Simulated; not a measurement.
# O8NbRb3, PBE: a self-consistent calculation at fixed positions

Program: an electronic-structure code (development build), plane waves with its own PAW datasets. The cell is a known structure type with other elements put in, at an estimated volume. It was generated, and needn't be a real material.

## Input

Lengths are in Å, energies in eV and positions fractional. Keys for the starting density, mixing and convergence are left out.

```yaml
crystal:
  lattice:
    - [-3.555805, 3.555805, 4.064496]
    - [3.555805, -3.555805, 4.064496]
    - [3.555805, 3.555805, -4.064496]
  atoms:
    - { symbol: O, position: [0.339, 0.339, 0.272] }
    - { symbol: O, position: [0.661, 0.933, 0.0] }
    - { symbol: O, position: [0.067, 0.067, 0.728] }
    - { symbol: O, position: [0.933, 0.661, 0.0] }
    - { symbol: Nb, position: [0.0, 0.0, 0.0] }
    - { symbol: Rb, position: [0.5, 0.5, 0.0] }
    - { symbol: O, position: [0.272, 0.272, 0.428] }
    - { symbol: O, position: [0.728, 0.156, 0.0] }
    - { symbol: O, position: [0.844, 0.844, 0.572] }
    - { symbol: O, position: [0.156, 0.728, 0.0] }
    - { symbol: Rb, position: [0.75, 0.25, 0.5] }
    - { symbol: Rb, position: [0.25, 0.75, 0.5] }
kpoints:
  mp_grid: { grid: [4, 4, 4], shift: [0.5, 0.5, 0.5] }
magnetization:
  spin_polarized: false
scf:
  occupations: { method: fermi_dirac }
  lower_state_search: "off"
hamiltonian:
  pseudopotentials: { kind: paw }
  xc: pbe
basis:
  ecutwfc: 420
```

## Result

- Free energy: -18889.2371 eV per cell, -1574.1031 eV per atom (its zero depends on the PAW datasets)
- Energy extrapolated to zero smearing: -18889.2366 eV per cell
- Valence electrons: 88
- k-points at the start of the run: 11
- Spin: not polarised

Electrons near each atom are the smooth valence density's integral over a sphere (radii in Å: O 0.95, Nb 1.40, Rb 1.40). The spheres may overlap, only waves up to 11 Å⁻¹ are summed, and the values aren't ionic charges.

| Atom | Electrons |
|---|---|
| O 1 | 5.74 |
| O 2 | 5.74 |
| O 3 | 5.74 |
| O 4 | 5.74 |
| Nb 5 | 11.34 |
| Rb 6 | 7.48 |
| O 7 | 5.71 |
| O 8 | 5.71 |
| O 9 | 5.71 |
| O 10 | 5.71 |
| Rb 11 | 7.50 |
| Rb 12 | 7.50 |

Long-wave Fourier components of the smooth valence density, as its integral over the cell times exp(-iG·r), in electrons:

| h k l | d, Å | Re | Im |
|---|---|---|---|
| 0 1 0 | 5.352 | 12.0 | 0.00 |
| 0 1 -1 | 5.352 | 12.0 | 0.00 |
| 1 0 0 | 5.352 | 12.0 | 0.00 |
| 1 0 -1 | 5.352 | 12.0 | 0.00 |
| 0 0 1 | 5.029 | 13.6 | 0.00 |
| 1 -1 0 | 5.029 | 13.6 | 0.00 |
| 1 1 -1 | 4.064 | 1.10 | 0.00 |
| 1 -1 1 | 3.556 | 3.00 | 0.00 |
| 1 -1 -1 | 3.556 | 3.00 | 0.00 |
| 0 2 -1 | 3.161 | 14.4 | -17.0 |
| 1 1 0 | 3.161 | 14.4 | 17.0 |
| 1 1 -2 | 3.161 | 14.4 | 17.0 |
| 2 0 -1 | 3.161 | 14.4 | -17.0 |
| 0 1 1 | 2.962 | -1.22 | 14.9 |

This state isn't known to be the ground state.
